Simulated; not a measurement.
# CdN2Br2, PBE: a self-consistent calculation at fixed positions

Program: an electronic-structure code (development build), plane waves with its own PAW datasets. The cell matches entry 9008056 of the Crystallography Open Database, at 1.036 times its volume per atom.

## Input

Lengths are in Å, energies in eV and positions fractional. Keys for the starting density, mixing and convergence are left out.

```yaml
crystal:
  lattice:
    - [4.3261748, 4.3261748, 0.0]
    - [4.3261748, -4.3261748, 0.0]
    - [0.0, 0.0, -4.17943905]
  atoms:
    - { symbol: Cd, position: [0.0, 0.0, 0.0] }
    - { symbol: "N", position: [0.25, 0.75, 0.0] }
    - { symbol: "N", position: [0.75, 0.25, 0.0] }
    - { symbol: Br, position: [0.233, 0.233, 0.5] }
    - { symbol: Br, position: [0.767, 0.767, 0.5] }
kpoints:
  mp_grid: { grid: [3, 3, 4], shift: [0.0, 0.0, 0.0] }
magnetization:
  spin_polarized: false
scf:
  occupations: { method: tetrahedron }
hamiltonian:
  pseudopotentials: { kind: paw }
  xc: pbe
basis:
  ecutwfc: 420
```

## Result

- Free energy: -14577.2075 eV per cell, -2915.4415 eV per atom (its zero depends on the PAW datasets)
- Valence electrons: 44
- k-points at the start of the run: 12
- Spin: not polarised

Electrons near each atom are the smooth valence density's integral over a sphere (radii in Å: Cd 1.40, N 1.02, Br 1.40). The spheres may overlap, only waves up to 11 Å⁻¹ are summed, and the values aren't ionic charges.

| Atom | Electrons |
|---|---|
| Cd 1 | 18.71 |
| N 2 | 4.16 |
| N 3 | 4.16 |
| Br 4 | 5.85 |
| Br 5 | 5.85 |

Long-wave Fourier components of the smooth valence density, as its integral over the cell times exp(-iG·r), in electrons:

| h k l | d, Å | Re | Im |
|---|---|---|---|
| 0 1 0 | 6.118 | 18.9 | 0.00 |
| 1 0 0 | 6.118 | 18.9 | 0.00 |
| 1 1 0 | 4.326 | 15.3 | 0.00 |
| 1 -1 0 | 4.326 | 17.0 | 0.00 |
| 0 0 1 | 4.179 | 15.0 | 0.00 |
| 0 1 1 | 3.451 | 13.7 | 0.00 |
| 0 1 -1 | 3.451 | 13.7 | 0.00 |
| 1 0 1 | 3.451 | 13.7 | 0.00 |
| 1 0 -1 | 3.451 | 13.7 | 0.00 |
| 0 2 0 | 3.059 | 1.54 | 0.00 |
| 2 0 0 | 3.059 | 1.54 | 0.00 |
| 1 1 1 | 3.006 | 25.3 | 0.00 |
| 1 1 -1 | 3.006 | 25.3 | 0.00 |
| 1 -1 1 | 3.006 | 1.48 | 0.00 |

This state isn't known to be the ground state.
